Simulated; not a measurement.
# O8Bi4Li4, a composed functional: a self-consistent calculation at fixed positions

Program: an electronic-structure code (development build), plane waves with its own PAW datasets. The cell is a slab in vacuum. It was generated, and needn't be a real material.

## Input

Lengths are in Å, energies in eV and positions fractional. Keys for the starting density, mixing and convergence are left out.

```yaml
crystal:
  lattice:
    - [9.892922, 0.0, 0.0]
    - [1.345021, -5.256945, 0.0]
    - [0.0, 0.0, 21.14842388]
  atoms:
    - { symbol: O, position: [0.108548, 0.185839, 0.48322431] }
    - { symbol: O, position: [0.786748, 0.886609, 0.44554344] }
    - { symbol: O, position: [0.040561, 0.782096, 0.59604694] }
    - { symbol: O, position: [0.708943, 0.393048, 0.55658517] }
    - { symbol: O, position: [0.342635, 0.579251, 0.50908819] }
    - { symbol: O, position: [0.555092, 0.489214, 0.4158343] }
    - { symbol: O, position: [0.409085, 0.054656, 0.40192121] }
    - { symbol: O, position: [0.482241, 0.009599, 0.52994045] }
    - { symbol: Bi, position: [0.117683, 0.721655, 0.48484118] }
    - { symbol: Bi, position: [0.778667, 0.350719, 0.44317521] }
    - { symbol: Bi, position: [0.036762, 0.237572, 0.5980788] }
    - { symbol: Bi, position: [0.708709, 0.939487, 0.55495923] }
    - { symbol: Li, position: [0.370026, 0.848096, 0.57686219] }
    - { symbol: Li, position: [0.439247, 0.292543, 0.46368656] }
    - { symbol: Li, position: [0.371542, 0.33074, 0.57417648] }
    - { symbol: Li, position: [0.443059, 0.792114, 0.46289816] }
kpoints:
  mp_grid: { grid: [2, 4, 1], shift: [0.5, 0.5, 0.0] }
magnetization:
  spin_polarized: false
scf:
  occupations: { method: fermi_dirac, width: 0.0234 }
  lower_state_search: "off"
hamiltonian:
  pseudopotentials: { kind: paw }
  xc: { exchange: r2scan, correlation: pbe }
efield:
  axis: 3
  dipole_correction: true
basis:
  ecutwfc: 500
```

## Result

- Free energy: -54995.2494 eV per cell, -3437.2031 eV per atom (its zero depends on the PAW datasets)
- Energy extrapolated to zero smearing: -54995.2288 eV per cell
- Valence electrons: 120
- k-points at the start of the run: 4
- Spin: not polarised

Electrons near each atom are the smooth valence density's integral over a sphere (radii in Å: O 0.95, Bi 1.40, Li 1.40). The spheres may overlap, only waves up to 11 Å⁻¹ are summed, and the values aren't ionic charges.

| Atom | Electrons |
|---|---|
| O 1 | 5.43 |
| O 2 | 5.45 |
| O 3 | 5.47 |
| O 4 | 5.47 |
| O 5 | 5.67 |
| O 6 | 5.49 |
| O 7 | 5.35 |
| O 8 | 5.66 |
| Bi 9 | 12.45 |
| Bi 10 | 12.48 |
| Bi 11 | 12.53 |
| Bi 12 | 12.50 |
| Li 13 | 3.01 |
| Li 14 | 3.71 |
| Li 15 | 3.00 |
| Li 16 | 3.74 |

Long-wave Fourier components of the smooth valence density, as its integral over the cell times exp(-iG·r), in electrons:

| h k l | d, Å | Re | Im |
|---|---|---|---|
| 0 0 1 | 21.148 | -109 | 5.91 |
| 0 0 2 | 10.574 | 81.3 | -8.78 |
| 1 0 0 | 9.584 | 3.86 | 7.88 |
| 1 0 1 | 8.730 | -0.23 | 3.49 |
| 1 0 -1 | 8.730 | -4.98 | -17.9 |
| 1 0 2 | 7.101 | -4.01 | -10.7 |
| 1 0 -2 | 7.101 | 3.37 | 20.5 |
| 0 0 3 | 7.050 | -45.3 | 7.23 |
| 1 0 3 | 5.679 | 6.39 | 11.2 |
| 1 0 -3 | 5.679 | -0.41 | -12.7 |
| 0 0 4 | 5.287 | 12.1 | -2.22 |
| 0 1 0 | 5.257 | 6.56 | -4.91 |
| 1 1 0 | 5.183 | 7.04 | -0.19 |
| 0 1 1 | 5.102 | -5.09 | 7.73 |

This state isn't known to be the ground state.
